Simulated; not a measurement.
# PtEu2, r2SCAN: a self-consistent calculation at fixed positions

Program: an electronic-structure code (development build), plane waves with its own PAW datasets. The cell is a known structure type with other elements put in, at an estimated volume. It was generated, and needn't be a real material.

## Input

Lengths are in Å, energies in eV and positions fractional. Keys for the starting density, mixing and convergence are left out.

```yaml
crystal:
  lattice:
    - [0.0, 3.253204, 3.253204]
    - [3.253204, 0.0, 3.253204]
    - [3.253204, 3.253204, 0.0]
  atoms:
    - { symbol: Pt, position: [0.0, 0.0, 0.0] }
    - { symbol: Eu, position: [0.25, 0.25, 0.25] }
    - { symbol: Eu, position: [0.75, 0.75, 0.75] }
kpoints:
  mp_grid: { grid: [5, 5, 5], shift: [0.0, 0.0, 0.0] }
magnetization:
  spin_polarized: false
scf:
  occupations: { method: cold, width: 0.0302 }
hamiltonian:
  pseudopotentials: { kind: paw }
  xc: r2scan
basis:
  ecutwfc: 500
```

## Result

- Free energy: -30084.0526 eV per cell, -10028.0175 eV per atom (its zero depends on the PAW datasets)
- Energy extrapolated to zero smearing: -30084.0526 eV per cell
- Valence electrons: 52
- k-points at the start of the run: 63 (the crystal's symmetry wasn't imposed)
- Spin: not polarised

Electrons near each atom are the smooth valence density's integral over a sphere (radii in Å: Pt 1.40, Eu 1.40). The spheres may overlap, only waves up to 11 Å⁻¹ are summed, and the values aren't ionic charges.

| Atom | Electrons |
|---|---|
| Pt 1 | 17.38 |
| Eu 2 | 15.01 |
| Eu 3 | 15.01 |

Long-wave Fourier components of the smooth valence density, as its integral over the cell times exp(-iG·r), in electrons:

| h k l | d, Å | Re | Im |
|---|---|---|---|
| 0 0 1 | 3.756 | 13.0 | 0.00 |
| 0 1 0 | 3.756 | 13.0 | 0.00 |
| 1 0 0 | 3.756 | 13.0 | 0.00 |
| 1 1 1 | 3.756 | 13.0 | 0.00 |
| 0 1 1 | 3.253 | -8.85 | 0.00 |
| 1 0 1 | 3.253 | -8.81 | -0.01 |
| 1 1 0 | 3.253 | -8.85 | 0.00 |
| 0 1 -1 | 2.300 | 22.4 | 0.01 |
| 1 0 -1 | 2.300 | 22.3 | 0.00 |
| 1 1 2 | 2.300 | 22.4 | -0.01 |
| 1 2 1 | 2.300 | 22.3 | 0.00 |
| 1 -1 0 | 2.300 | 22.4 | -0.01 |
| 2 1 1 | 2.300 | 22.4 | -0.01 |
| 0 1 2 | 1.962 | 6.04 | 0.01 |

This state isn't known to be the ground state.
